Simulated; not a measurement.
# Hg3Tl, PBE: a self-consistent calculation at fixed positions

Program: an electronic-structure code (development build), plane waves with its own PAW datasets. The cell is a slab in vacuum. It was generated, and needn't be a real material.

## Input

Lengths are in Å, energies in eV and positions fractional. Keys for the starting density, mixing and convergence are left out.

```yaml
crystal:
  lattice:
    - [4.694034, 0.0, 0.0]
    - [-0.014535, 4.643768, 0.0]
    - [0.0, 0.0, 13.205397]
  atoms:
    - { symbol: Hg, position: [0.485066, 0.558969, 0.095718] }
    - { symbol: Hg, position: [0.025445, 0.441683, 0.262502] }
    - { symbol: Hg, position: [0.503052, 0.019813, 0.260642] }
    - { symbol: Tl, position: [0.001697, 0.966866, 0.094493] }
kpoints:
  mp_grid: { grid: [4, 4, 1], shift: [0.5, 0.0, 0.0] }
magnetization:
  spin_polarized: false
scf:
  occupations: { method: fermi_dirac }
  lower_state_search: "off"
hamiltonian:
  pseudopotentials: { kind: paw }
  xc: pbe
basis:
  ecutwfc: 420
```

## Result

- Free energy: -52883.8238 eV per cell, -13220.9560 eV per atom (its zero depends on the PAW datasets)
- Energy extrapolated to zero smearing: -52883.8093 eV per cell
- Valence electrons: 73
- k-points at the start of the run: 8
- Spin: not polarised

Electrons near each atom are the smooth valence density's integral over a sphere (radii in Å: Hg 1.40, Tl 1.40). The spheres may overlap, only waves up to 11 Å⁻¹ are summed, and the values aren't ionic charges.

| Atom | Electrons |
|---|---|
| Hg 1 | 18.55 |
| Hg 2 | 18.53 |
| Hg 3 | 18.53 |
| Tl 4 | 11.23 |

Long-wave Fourier components of the smooth valence density, as its integral over the cell times exp(-iG·r), in electrons:

| h k l | d, Å | Re | Im |
|---|---|---|---|
| 0 0 1 | 13.205 | 23.5 | -56.8 |
| 0 0 2 | 6.603 | -24.9 | -21.9 |
| 1 0 0 | 4.694 | -6.68 | -3.90 |
| 0 1 0 | 4.644 | -4.73 | 0.05 |
| 1 0 1 | 4.423 | -8.52 | 2.74 |
| 1 0 -1 | 4.423 | -2.31 | -5.00 |
| 0 0 3 | 4.402 | 1.26 | 6.32 |
| 0 1 1 | 4.381 | -7.76 | 9.16 |
| 0 1 -1 | 4.381 | -1.21 | 4.61 |
| 1 0 2 | 3.826 | -2.93 | 7.60 |
| 1 0 -2 | 3.826 | -0.82 | -4.58 |
| 0 1 2 | 3.798 | 4.92 | 14.5 |
| 0 1 -2 | 3.798 | -10.4 | 4.73 |
| 1 -1 0 | 3.306 | -5.59 | 9.76 |

This state isn't known to be the ground state.
